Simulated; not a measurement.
# La2Pd2K2O6, a composed functional: a self-consistent calculation at fixed positions

Program: an electronic-structure code (development build), plane waves with its own PAW datasets. The cell is a slab in vacuum. It was generated, and needn't be a real material.

## Input

Lengths are in Å, energies in eV and positions fractional. Keys for the starting density, mixing and convergence are left out.

```yaml
crystal:
  lattice:
    - [4.048417, 0.0, 0.0]
    - [0.195404, -7.601809, 0.0]
    - [0.0, 0.0, 21.37133414]
  atoms:
    - { symbol: La, position: [0.702083, 0.126083, 0.59294882] }
    - { symbol: La, position: [0.756356, 0.140454, 0.41826477] }
    - { symbol: Pd, position: [0.222606, 0.351373, 0.51006747] }
    - { symbol: Pd, position: [0.237522, 0.89734, 0.4989517] }
    - { symbol: K, position: [0.764732, 0.631071, 0.41754282] }
    - { symbol: K, position: [0.747162, 0.644473, 0.59065399] }
    - { symbol: O, position: [0.263287, 0.909945, 0.39772903] }
    - { symbol: O, position: [0.203338, 0.35079, 0.60227097] }
    - { symbol: O, position: [0.732592, 0.905166, 0.50052199] }
    - { symbol: O, position: [0.732517, 0.336842, 0.50956973] }
    - { symbol: O, position: [0.164538, 0.911495, 0.59715154] }
    - { symbol: O, position: [0.239263, 0.357552, 0.4135141] }
kpoints:
  mp_grid: { grid: [5, 3, 1], shift: [0.0, 0.0, 0.0] }
magnetization:
  spin_polarized: false
scf:
  occupations: { method: fermi_dirac, width: 0.0127 }
  lower_state_search: "off"
hamiltonian:
  pseudopotentials: { kind: paw }
  xc: { exchange: { slater: 0.53, rpbe: 0.47 }, correlation: pbe }
efield:
  axis: 3
  dipole_correction: true
  amplitude: -0.247
basis:
  ecutwfc: 420
```

## Result

- Free energy: -32382.8042 eV per cell, -2698.5670 eV per atom (its zero depends on the PAW datasets)
- Energy extrapolated to zero smearing: -32382.8041 eV per cell
- Valence electrons: 112
- k-points at the start of the run: 8
- Spin: not polarised

Electrons near each atom are the smooth valence density's integral over a sphere (radii in Å: La 1.40, Pd 1.40, K 1.40, O 0.95). The spheres may overlap, only waves up to 11 Å⁻¹ are summed, and the values aren't ionic charges.

| Atom | Electrons |
|---|---|
| La 1 | 8.20 |
| La 2 | 8.16 |
| Pd 3 | 17.67 |
| Pd 4 | 17.45 |
| K 5 | 7.85 |
| K 6 | 7.86 |
| O 7 | 5.46 |
| O 8 | 5.55 |
| O 9 | 5.64 |
| O 10 | 5.66 |
| O 11 | 5.53 |
| O 12 | 5.53 |

Long-wave Fourier components of the smooth valence density, as its integral over the cell times exp(-iG·r), in electrons:

| h k l | d, Å | Re | Im |
|---|---|---|---|
| 0 0 1 | 21.371 | -101 | 2.80 |
| 0 0 2 | 10.686 | 71.5 | -4.14 |
| 0 1 0 | 7.602 | 9.73 | -9.34 |
| 0 1 1 | 7.162 | -7.21 | 8.07 |
| 0 1 -1 | 7.162 | -10.1 | 9.09 |
| 0 0 3 | 7.124 | -36.0 | 3.53 |
| 0 1 2 | 6.194 | 3.79 | -5.83 |
| 0 1 -2 | 6.194 | 8.33 | -7.49 |
| 0 0 4 | 5.343 | 7.21 | -1.71 |
| 0 1 3 | 5.198 | -1.08 | 3.52 |
| 0 1 -3 | 5.198 | -5.65 | 5.35 |
| 0 1 4 | 4.371 | 0.04 | -1.79 |
| 0 1 -4 | 4.371 | 3.88 | -3.70 |
| 0 0 5 | 4.274 | 6.49 | 0.17 |

This state isn't known to be the ground state.
